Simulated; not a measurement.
# Ca3In2Cl2O5, a composed functional: a self-consistent calculation at fixed positions

Program: an electronic-structure code (development build), plane waves with its own PAW datasets. The cell is a known structure type with other elements put in, at an estimated volume, with no exact symmetry. It was generated, and needn't be a real material.

## Input

Lengths are in Å, energies in eV and positions fractional. Keys for the starting density, mixing and convergence are left out.

```yaml
crystal:
  lattice:
    - [0.00169041, 3.96702074, 0.00145316]
    - [3.97019396, 0.00169041, 0.00077996]
    - [1.98364877, 1.98007914, -11.68903745]
  atoms:
    - { symbol: Ca, position: [0.480254, 0.519867, 0.008633] }
    - { symbol: Ca, position: [0.345703, 0.375581, 0.331458] }
    - { symbol: Ca, position: [0.690815, 0.650614, 0.651534] }
    - { symbol: In, position: [0.056341, 0.063081, 0.840006] }
    - { symbol: In, position: [0.908712, 0.938271, 0.150592] }
    - { symbol: Cl, position: [0.162555, 0.243008, 0.609632] }
    - { symbol: Cl, position: [0.810634, 0.819691, 0.396165] }
    - { symbol: O, position: [0.565541, 0.076926, 0.826388] }
    - { symbol: O, position: [0.039745, 0.566702, 0.79672] }
    - { symbol: O, position: [0.376753, 0.891956, 0.181682] }
    - { symbol: O, position: [0.946118, 0.379123, 0.196923] }
    - { symbol: O, position: [0.044674, 0.040977, 0.990656] }
kpoints:
  mp_grid: { grid: [5, 5, 2], shift: [0.0, 0.0, 0.0] }
magnetization:
  spin_polarized: false
scf:
  occupations: { method: gaussian, width: 0.0256 }
  lower_state_search: "off"
hamiltonian:
  pseudopotentials: { kind: paw }
  xc: { exchange: r2scan, correlation: pbesol }
basis:
  ecutwfc: 500
```

## Result

- Free energy: -21751.9821 eV per cell, -1812.6652 eV per atom (its zero depends on the PAW datasets)
- Energy extrapolated to zero smearing: -21751.9821 eV per cell
- Valence electrons: 100
- k-points at the start of the run: 26
- Spin: not polarised

Electrons near each atom are the smooth valence density's integral over a sphere (radii in Å: Ca 1.40, In 1.40, Cl 1.28, O 0.95). The spheres may overlap, only waves up to 11 Å⁻¹ are summed, and the values aren't ionic charges.

| Atom | Electrons |
|---|---|
| Ca 1 | 8.26 |
| Ca 2 | 8.37 |
| Ca 3 | 8.42 |
| In 4 | 12.62 |
| In 5 | 12.40 |
| Cl 6 | 6.37 |
| Cl 7 | 6.33 |
| O 8 | 5.80 |
| O 9 | 5.78 |
| O 10 | 5.80 |
| O 11 | 5.79 |
| O 12 | 5.96 |

Long-wave Fourier components of the smooth valence density, as its integral over the cell times exp(-iG·r), in electrons:

| h k l | d, Å | Re | Im |
|---|---|---|---|
| 0 0 1 | 11.690 | 17.6 | -0.09 |
| 0 0 2 | 5.845 | -15.1 | -1.47 |
| 0 1 0 | 3.914 | 8.75 | -0.87 |
| 0 1 1 | 3.914 | 14.5 | -1.10 |
| 1 0 0 | 3.912 | 13.9 | -0.55 |
| 1 0 1 | 3.911 | 6.26 | 0.07 |
| 0 0 3 | 3.897 | -7.63 | 0.44 |
| 0 1 -1 | 3.538 | 9.22 | -1.45 |
| 0 1 2 | 3.537 | 6.48 | 3.54 |
| 1 0 -1 | 3.536 | 6.93 | -5.28 |
| 1 0 2 | 3.534 | 0.67 | -1.60 |
| 0 1 -2 | 3.027 | -8.71 | -1.40 |
| 1 0 -2 | 3.026 | -12.3 | 0.65 |
| 0 1 3 | 3.026 | -14.2 | -0.38 |

This state isn't known to be the ground state.
